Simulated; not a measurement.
# Ag2Fe2S4, PBE0: a self-consistent calculation at fixed positions

Program: an electronic-structure code (development build), plane waves with its own PAW datasets. The cell is a known structure type with other elements put in, at an estimated volume. It was generated, and needn't be a real material.

## Input

Lengths are in Å, energies in eV and positions fractional. Keys for the starting density, mixing and convergence are left out.

```yaml
crystal:
  lattice:
    - [0.0, 5.383222, 0.0]
    - [5.383222, 0.0, 0.0]
    - [2.691611, 2.691611, -5.302677]
  atoms:
    - { symbol: Ag, position: [0.0, 0.0, 0.0] }
    - { symbol: Ag, position: [0.75, 0.25, 0.5] }
    - { symbol: Fe, position: [0.5, 0.5, 0.0] }
    - { symbol: Fe, position: [0.25, 0.75, 0.5] }
    - { symbol: S, position: [0.375, 0.3854, 0.75] }
    - { symbol: S, position: [0.6146, 0.125, 0.25] }
    - { symbol: S, position: [0.875, 0.8646, 0.75] }
    - { symbol: S, position: [0.1354, 0.625, 0.25] }
kpoints:
  mp_grid: { grid: [2, 2, 2], shift: [0, 0, 0] }
magnetization:
  spin_polarized: false
scf:
  occupations: { method: fermi_dirac }
hamiltonian:
  pseudopotentials: { kind: paw }
  xc: pbe0
basis:
  ecutwfc: 420
```

## Result

The hybrid ran on the mesh above. Its free energy and density were then corrected to a 4×4×4 mesh, by adding the change that a PBE run showed between the two meshes.

- Free energy: -27752.7330 eV per cell, -3469.0916 eV per atom (its zero depends on the PAW datasets)
- Valence electrons: 94
- k-points at the start of the run: 4
- Spin: not polarised

Electrons near each atom are the smooth valence density's integral over a sphere (radii in Å: Ag 1.40, Fe 1.40, S 1.32). The spheres may overlap, only waves up to 11 Å⁻¹ are summed, and the values aren't ionic charges.

| Atom | Electrons |
|---|---|
| Ag 1 | 18.41 |
| Ag 2 | 18.41 |
| Fe 3 | 15.69 |
| Fe 4 | 15.69 |
| S 5 | 5.52 |
| S 6 | 5.52 |
| S 7 | 5.52 |
| S 8 | 5.52 |

Long-wave Fourier components of the smooth valence density, as its integral over the cell times exp(-iG·r), in electrons:

| h k l | d, Å | Re | Im |
|---|---|---|---|
| 0 1 0 | 4.800 | 1.80 | -1.80 |
| 0 1 1 | 4.800 | 1.80 | 1.80 |
| 1 0 0 | 4.800 | 1.80 | 1.80 |
| 1 0 1 | 4.800 | 1.80 | -1.80 |
| 1 1 0 | 3.092 | 48.9 | 10.9 |
| 1 1 2 | 3.092 | 48.9 | -10.9 |
| 1 -1 1 | 3.092 | 48.9 | 10.9 |
| 1 -1 -1 | 3.092 | 48.9 | -10.9 |
| 0 1 2 | 2.955 | 1.52 | -1.52 |
| 0 1 -1 | 2.955 | 1.52 | 1.52 |
| 1 0 2 | 2.955 | 1.52 | 1.52 |
| 1 0 -1 | 2.955 | 1.52 | -1.52 |
| 0 2 1 | 2.692 | 36.2 | 0.00 |
| 2 0 1 | 2.692 | 36.2 | 0.00 |

This state isn't known to be the ground state.
